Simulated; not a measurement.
# La8Co4O16, a composed functional: a self-consistent calculation at fixed positions

Program: an electronic-structure code (development build), plane waves with its own PAW datasets. The cell is disordered. It was generated, and needn't be a real material.

## Input

Lengths are in Å, energies in eV and positions fractional. Keys for the starting density, mixing and convergence are left out.

```yaml
crystal:
  lattice:
    - [6.670519, 0.357203, -0.82493]
    - [-0.347112, 7.548413, 1.380558]
    - [0.347073, -0.505602, 8.394813]
  atoms:
    - { symbol: La, position: [0.323593, 0.085554, 0.933961] }
    - { symbol: La, position: [0.37612, 0.073471, 0.341477] }
    - { symbol: La, position: [0.158153, 0.441054, 0.680645] }
    - { symbol: La, position: [0.975326, 0.343133, 0.316974] }
    - { symbol: La, position: [0.675764, 0.883724, 0.656524] }
    - { symbol: La, position: [0.436998, 0.653523, 0.94858] }
    - { symbol: La, position: [0.665106, 0.379956, 0.733602] }
    - { symbol: La, position: [0.480104, 0.506326, 0.348208] }
    - { symbol: Co, position: [0.135799, 0.717328, 0.215516] }
    - { symbol: Co, position: [0.718367, 0.1085, 0.148948] }
    - { symbol: Co, position: [0.939234, 0.529855, 0.971072] }
    - { symbol: Co, position: [0.050516, 0.810791, 0.848367] }
    - { symbol: O, position: [0.762282, 0.634101, 0.127668] }
    - { symbol: O, position: [0.856993, 0.922895, 0.36998] }
    - { symbol: O, position: [0.683238, 0.240709, 0.476215] }
    - { symbol: O, position: [0.357602, 0.706264, 0.540019] }
    - { symbol: O, position: [0.896085, 0.88176, 0.165602] }
    - { symbol: O, position: [0.195955, 0.49185, 0.119923] }
    - { symbol: O, position: [0.875281, 0.266914, 0.989904] }
    - { symbol: O, position: [0.421438, 0.809414, 0.195629] }
    - { symbol: O, position: [0.79276, 0.764417, 0.955907] }
    - { symbol: O, position: [0.748282, 0.726437, 0.419232] }
    - { symbol: O, position: [0.997485, 0.736476, 0.420213] }
    - { symbol: O, position: [0.469904, 0.337188, 0.073848] }
    - { symbol: O, position: [0.041426, 0.757495, 0.616026] }
    - { symbol: O, position: [0.663995, 0.868369, 0.078398] }
    - { symbol: O, position: [0.695242, 0.426598, 0.103634] }
    - { symbol: O, position: [0.909314, 0.12132, 0.552432] }
kpoints:
  mp_grid: { grid: [3, 3, 2], shift: [0.5, 0.0, 0.5] }
magnetization:
  spin_polarized: false
scf:
  occupations: { method: fermi_dirac }
  lower_state_search: "off"
hamiltonian:
  pseudopotentials: { kind: paw }
  xc: { exchange: r2scan, correlation: pbesol }
basis:
  ecutwfc: 500
```

## Result

- Free energy: -79827.2442 eV per cell, -2850.9730 eV per atom (its zero depends on the PAW datasets)
- Energy extrapolated to zero smearing: -79826.8480 eV per cell
- Valence electrons: 252
- k-points at the start of the run: 9
- Spin: not polarised

Electrons near each atom are the smooth valence density's integral over a sphere (radii in Å: La 1.40, Co 1.39, O 0.95). The spheres may overlap, only waves up to 11 Å⁻¹ are summed, and the values aren't ionic charges.

| Atom | Electrons |
|---|---|
| La 1 | 8.26 |
| La 2 | 8.19 |
| La 3 | 8.30 |
| La 4 | 8.29 |
| La 5 | 8.18 |
| La 6 | 8.34 |
| La 7 | 8.29 |
| La 8 | 8.26 |
| Co 9 | 16.73 |
| Co 10 | 16.60 |
| Co 11 | 16.93 |
| Co 12 | 16.68 |
| O 13 | 5.62 |
| O 14 | 5.45 |
| O 15 | 5.62 |
| O 16 | 5.55 |
| O 17 | 5.52 |
| O 18 | 5.69 |
| O 19 | 5.60 |
| O 20 | 5.64 |
| O 21 | 5.69 |
| O 22 | 5.56 |
| O 23 | 5.51 |
| O 24 | 5.61 |
| O 25 | 5.55 |
| O 26 | 5.60 |
| O 27 | 5.64 |
| O 28 | 5.50 |

Long-wave Fourier components of the smooth valence density, as the integral over the cell of the density times exp(-iG·r), in electrons:

| h k l | d, Å | Re | Im |
|---|---|---|---|
| 0 0 1 | 8.329 | 35.6 | -33.3 |
| 0 1 0 | 7.627 | -13.0 | 37.3 |
| 1 0 0 | 6.707 | 26.0 | 27.5 |
| 0 1 1 | 5.987 | -12.9 | 1.73 |
| 1 0 -1 | 5.450 | -1.66 | -0.78 |
| 0 1 -1 | 5.322 | -12.5 | 10.4 |
| 1 -1 0 | 5.048 | -25.2 | -13.0 |
| 1 1 0 | 5.025 | 9.12 | 38.9 |
| 1 0 1 | 5.023 | 15.3 | 17.1 |
| 1 -1 -1 | 4.614 | -23.4 | -26.6 |
| 1 1 1 | 4.331 | -3.23 | -4.47 |
| 1 1 -1 | 4.274 | -22.7 | 3.97 |
| 0 0 2 | 4.164 | 9.33 | -12.1 |
| 1 -1 1 | 4.071 | -2.13 | -4.11 |

This state isn't known to be the ground state. Spin polarisation was switched off, and a magnetic state may lie much lower.
